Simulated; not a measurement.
# Cs2H6B6, PBE: a self-consistent calculation at fixed positions

Program: an electronic-structure code (development build), plane waves with its own PAW datasets. The cell is strained, with displaced atoms. It was generated, and needn't be a real material.

## Input

Lengths are in Å, energies in eV and positions fractional. Keys for the starting density, mixing and convergence are left out.

```yaml
crystal:
  lattice:
    - [0.006678, 4.642279, 4.649471]
    - [4.65354, -0.002501, 4.65865]
    - [4.645616, 4.643535, 0.005422]
  atoms:
    - { symbol: Cs, position: [0.251258, 0.226906, 0.25061] }
    - { symbol: Cs, position: [0.744664, 0.75515, 0.761898] }
    - { symbol: H, position: [0.741118, 0.24405, 0.256596] }
    - { symbol: H, position: [0.224203, 0.751088, 0.261935] }
    - { symbol: H, position: [0.24417, 0.784161, 0.74259] }
    - { symbol: H, position: [0.759789, 0.214063, 0.764005] }
    - { symbol: H, position: [0.260121, 0.228897, 0.771222] }
    - { symbol: H, position: [0.760277, 0.757878, 0.258425] }
    - { symbol: B, position: [0.897169, 0.110054, 0.12987] }
    - { symbol: B, position: [0.135773, 0.868614, 0.138542] }
    - { symbol: B, position: [0.119535, 0.88249, 0.867222] }
    - { symbol: B, position: [0.893298, 0.119154, 0.843565] }
    - { symbol: B, position: [0.126021, 0.12935, 0.877015] }
    - { symbol: B, position: [0.856669, 0.884165, 0.128712] }
kpoints:
  mp_grid: { grid: [4, 4, 4], shift: [0.0, 0.0, 0.0] }
magnetization:
  spin_polarized: false
scf:
  occupations: { method: tetrahedron }
  lower_state_search: "off"
hamiltonian:
  pseudopotentials: { kind: paw }
  xc: pbe
basis:
  ecutwfc: 420
```

## Result

- Free energy: -12373.0005 eV per cell, -883.7858 eV per atom (its zero depends on the PAW datasets)
- Valence electrons: 42
- k-points at the start of the run: 36
- Spin: not polarised

Electrons near each atom are the smooth valence density's integral over a sphere (radii in Å: Cs 1.40, H 0.66, B 1.15). The spheres may overlap, only waves up to 11 Å⁻¹ are summed, and the values aren't ionic charges.

| Atom | Electrons |
|---|---|
| Cs 1 | 6.70 |
| Cs 2 | 6.70 |
| H 3 | 0.77 |
| H 4 | 0.96 |
| H 5 | 0.92 |
| H 6 | 0.95 |
| H 7 | 0.87 |
| H 8 | 0.91 |
| B 9 | 3.89 |
| B 10 | 3.89 |
| B 11 | 4.04 |
| B 12 | 3.99 |
| B 13 | 3.97 |
| B 14 | 3.82 |

Long-wave Fourier components of the smooth valence density, as its integral over the cell times exp(-iG·r), in electrons:

| h k l | d, Å | Re | Im |
|---|---|---|---|
| 0 1 0 | 5.374 | 12.3 | 0.14 |
| 1 1 1 | 5.370 | 8.56 | -0.13 |
| 0 0 1 | 5.362 | 10.1 | 0.10 |
| 1 0 0 | 5.360 | 10.4 | -0.33 |
| 1 1 0 | 4.651 | -0.38 | -0.88 |
| 0 1 1 | 4.646 | -0.09 | 0.09 |
| 1 0 1 | 4.644 | -0.72 | 0.14 |
| 1 2 1 | 3.292 | 8.68 | 1.36 |
| 0 1 -1 | 3.288 | 8.39 | 0.11 |
| 2 1 1 | 3.285 | 8.17 | 0.16 |
| 1 -1 0 | 3.285 | 9.34 | -0.29 |
| 1 1 2 | 3.284 | 7.59 | -0.45 |
| 1 0 -1 | 3.282 | 8.63 | -0.09 |
| 1 2 0 | 2.807 | 1.26 | -0.03 |

This state isn't known to be the ground state.
